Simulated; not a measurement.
# C6K2H6, PBE: a self-consistent calculation at fixed positions

Program: an electronic-structure code (development build), plane waves with its own PAW datasets. The cell is a known structure type with other elements put in, then strained and with its atoms displaced. It was generated, and needn't be a real material.

## Input

Lengths are in Å, energies in eV and positions fractional. Keys for the starting density, mixing and convergence are left out.

```yaml
crystal:
  lattice:
    - [-0.023465, 4.548554, 4.432606]
    - [4.256495, 0.176445, 4.232696]
    - [4.416658, 4.508806, 0.016283]
  atoms:
    - { symbol: C, position: [0.859487, 0.151902, 0.113955] }
    - { symbol: C, position: [0.134, 0.871077, 0.149146] }
    - { symbol: C, position: [0.132536, 0.855858, 0.863108] }
    - { symbol: C, position: [0.847061, 0.132156, 0.875429] }
    - { symbol: C, position: [0.146093, 0.148648, 0.856601] }
    - { symbol: C, position: [0.872203, 0.848782, 0.138402] }
    - { symbol: K, position: [0.260403, 0.267824, 0.247636] }
    - { symbol: K, position: [0.765268, 0.753998, 0.729927] }
    - { symbol: H, position: [0.736304, 0.251884, 0.254519] }
    - { symbol: H, position: [0.238663, 0.731717, 0.276217] }
    - { symbol: H, position: [0.24144, 0.74558, 0.749288] }
    - { symbol: H, position: [0.750908, 0.245225, 0.74495] }
    - { symbol: H, position: [0.254517, 0.271554, 0.736985] }
    - { symbol: H, position: [0.750057, 0.752977, 0.253145] }
kpoints:
  mp_grid: { grid: [4, 4, 4], shift: [0.5, 0.0, 0.0] }
magnetization:
  spin_polarized: false
scf:
  occupations: { method: fermi_dirac }
  lower_state_search: "off"
hamiltonian:
  pseudopotentials: { kind: paw }
  xc: pbe
basis:
  ecutwfc: 420
```

## Result

- Free energy: -4659.2169 eV per cell, -332.8012 eV per atom (its zero depends on the PAW datasets)
- Energy extrapolated to zero smearing: -4659.1305 eV per cell
- Valence electrons: 48
- k-points at the start of the run: 32
- Spin: not polarised

Electrons near each atom are the smooth valence density's integral over a sphere (radii in Å: C 1.06, K 1.40, H 0.66). The spheres may overlap, only waves up to 11 Å⁻¹ are summed, and the values aren't ionic charges.

| Atom | Electrons |
|---|---|
| C 1 | 4.36 |
| C 2 | 4.19 |
| C 3 | 4.27 |
| C 4 | 4.38 |
| C 5 | 4.20 |
| C 6 | 4.44 |
| K 7 | 7.85 |
| K 8 | 7.85 |
| H 9 | 0.88 |
| H 10 | 0.91 |
| H 11 | 1.00 |
| H 12 | 0.94 |
| H 13 | 0.96 |
| H 14 | 1.04 |

Long-wave Fourier components of the smooth valence density, as the integral over the cell of the density times exp(-iG·r), in electrons:

| h k l | d, Å | Re | Im |
|---|---|---|---|
| 1 0 0 | 5.147 | 13.0 | 0.03 |
| 1 1 1 | 5.105 | 13.2 | -0.04 |
| 0 0 1 | 5.085 | 12.1 | 0.03 |
| 0 1 0 | 4.840 | 11.3 | -0.05 |
| 1 0 1 | 4.435 | -0.59 | 0.66 |
| 0 1 1 | 4.344 | -0.10 | -0.49 |
| 1 1 0 | 4.318 | -0.63 | 2.71 |
| 2 1 1 | 3.174 | 11.4 | -0.95 |
| 1 1 2 | 3.155 | 12.2 | -0.15 |
| 1 0 -1 | 3.131 | 12.3 | -0.73 |
| 1 -1 0 | 3.054 | 11.6 | -0.55 |
| 0 1 -1 | 3.018 | 11.3 | -1.93 |
| 1 2 1 | 2.998 | 10.5 | -1.45 |
| 2 1 2 | 2.714 | 0.34 | 0.61 |

This state isn't known to be the ground state.
